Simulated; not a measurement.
# W3AuO, PBE with spin-orbit coupling: a self-consistent calculation at fixed positions

Program: an electronic-structure code (development build), plane waves with its own PAW datasets. The cell is a known structure type with other elements put in, at an estimated volume. It was generated, and needn't be a real material.

## Input

Lengths are in Å, energies in eV and positions fractional. Keys for the starting density, mixing and convergence are left out.

```yaml
crystal:
  lattice:
    - [4.32757313, 0.0, 0.0]
    - [0.0, 4.32757313, 0.0]
    - [0.0, 0.0, 4.32757313]
  atoms:
    - { symbol: W, position: [0.5, 0.5, 0.0], spin: 1, spin_axis: [0.0, 0.0, 1.0] }
    - { symbol: W, position: [0.0, 0.5, 0.5], spin: 1, spin_axis: [0.0, 0.0, 1.0] }
    - { symbol: W, position: [0.5, 0.0, 0.5], spin: 1, spin_axis: [0.0, 0.0, 1.0] }
    - { symbol: Au, position: [0.0, 0.0, 0.0] }
    - { symbol: O, position: [0.5, 0.5, 0.5] }
kpoints:
  mp_grid: { grid: [4, 4, 4], shift: [0.0, 0.0, 0.0] }
magnetization:
  noncollinear: true
  spin_orbit: true
scf:
  occupations: { method: fermi_dirac }
hamiltonian:
  pseudopotentials: { kind: paw_fr }
  xc: pbe
basis:
  ecutwfc: 420
```

## Result

- Free energy: -44978.5318 eV per cell, -8995.7064 eV per atom (its zero depends on the PAW datasets)
- Energy extrapolated to zero smearing: -44978.4715 eV per cell
- Valence electrons: 67
- k-points at the start of the run: 18
- Spin: spinor wavefunctions, with every site's spin moment under 0.01 μB

Electrons near each atom are the smooth valence density's integral over a sphere (radii in Å: W 1.40, Au 1.40, O 0.95). The spheres may overlap, only waves up to 11 Å⁻¹ are summed, and the values aren't ionic charges.

| Atom | Electrons |
|---|---|
| W 1 | 12.26 |
| W 2 | 12.26 |
| W 3 | 12.26 |
| Au 4 | 17.83 |
| O 5 | 5.83 |

Long-wave Fourier components of the smooth valence density, as its integral over the cell times exp(-iG·r), in electrons:

| h k l | d, Å | Re | Im |
|---|---|---|---|
| 0 0 1 | 4.328 | -0.05 | 0.00 |
| 0 1 0 | 4.328 | -0.05 | 0.00 |
| 1 0 0 | 4.328 | -0.05 | 0.00 |
| 0 1 1 | 3.060 | 8.66 | 0.00 |
| 0 1 -1 | 3.060 | 8.66 | 0.00 |
| 1 0 1 | 3.060 | 8.66 | 0.00 |
| 1 0 -1 | 3.060 | 8.66 | 0.00 |
| 1 1 0 | 3.060 | 8.66 | 0.00 |
| 1 -1 0 | 3.060 | 8.66 | 0.00 |
| 1 1 1 | 2.498 | 22.9 | 0.00 |
| 1 1 -1 | 2.498 | 22.9 | 0.00 |
| 1 -1 1 | 2.498 | 22.9 | 0.00 |
| 1 -1 -1 | 2.498 | 22.9 | 0.00 |
| 0 0 2 | 2.164 | 24.8 | 0.00 |

This state isn't known to be the ground state.
